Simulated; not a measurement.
# Cl6Ti2, r2SCANh: a self-consistent calculation at fixed positions

Program: an electronic-structure code (development build), plane waves with its own PAW datasets. The cell is a known structure type with other elements put in, at an estimated volume. It was generated, and needn't be a real material.

## Input

Lengths are in Å, energies in eV and positions fractional. Keys for the starting density, mixing and convergence are left out.

```yaml
crystal:
  lattice:
    - [6.152596, 0.0, 0.0]
    - [-3.076298, 1.776104, 5.898694]
    - [3.076298, -5.328311, 0.0]
  atoms:
    - { symbol: Cl, position: [0.7321, 0.2391, 0.0791] }
    - { symbol: Cl, position: [0.0791, 0.2391, 0.4279] }
    - { symbol: Cl, position: [0.4279, 0.2391, 0.7321] }
    - { symbol: Cl, position: [0.2679, 0.7609, 0.9209] }
    - { symbol: Cl, position: [0.9209, 0.7609, 0.5721] }
    - { symbol: Cl, position: [0.5721, 0.7609, 0.2679] }
    - { symbol: Ti, position: [0.3336, 0.0008, 0.3336] }
    - { symbol: Ti, position: [0.6664, 0.9992, 0.6664] }
kpoints:
  mp_grid: { grid: [2, 2, 2], shift: [0, 0, 0] }
magnetization:
  spin_polarized: false
scf:
  occupations: { method: fermi_dirac }
hamiltonian:
  pseudopotentials: { kind: paw }
  xc: r2scanh
basis:
  ecutwfc: 500
```

## Result

The hybrid ran on the mesh above. Its free energy and density were then corrected to a 4×3×4 mesh, by adding the change that an r2SCAN run showed between the two meshes.

- Free energy: -11522.5887 eV per cell, -1440.3236 eV per atom (its zero depends on the PAW datasets)
- Valence electrons: 66
- k-points at the start of the run: 4
- Spin: not polarised

Electrons near each atom are the smooth valence density's integral over a sphere (radii in Å: Cl 1.28, Ti 1.40). The spheres may overlap, only waves up to 11 Å⁻¹ are summed, and the values aren't ionic charges.

| Atom | Electrons |
|---|---|
| Cl 1 | 6.25 |
| Cl 2 | 6.25 |
| Cl 3 | 6.25 |
| Cl 4 | 6.25 |
| Cl 5 | 6.25 |
| Cl 6 | 6.25 |
| Ti 7 | 10.73 |
| Ti 8 | 10.73 |

Long-wave Fourier components of the smooth valence density, as its integral over the cell times exp(-iG·r), in electrons:

| h k l | d, Å | Re | Im |
|---|---|---|---|
| 0 1 0 | 5.899 | 22.5 | 0.00 |
| 0 0 1 | 5.102 | -11.0 | 0.00 |
| 1 0 0 | 5.102 | -11.0 | 0.00 |
| 1 -1 1 | 5.102 | -11.0 | 0.00 |
| 0 1 -1 | 4.564 | -9.97 | 0.00 |
| 1 0 1 | 4.564 | -9.97 | 0.00 |
| 1 -1 0 | 4.564 | -9.97 | 0.00 |
| 1 1 0 | 3.404 | -7.26 | 0.00 |
| 0 1 1 | 3.404 | -7.26 | 0.00 |
| 1 -2 1 | 3.404 | -7.26 | 0.00 |
| 1 0 -1 | 3.076 | 3.85 | 0.00 |
| 1 -1 2 | 3.076 | 3.85 | 0.00 |
| 2 -1 1 | 3.076 | 3.85 | 0.00 |
| 0 2 0 | 2.949 | -6.11 | 0.00 |

This state isn't known to be the ground state.
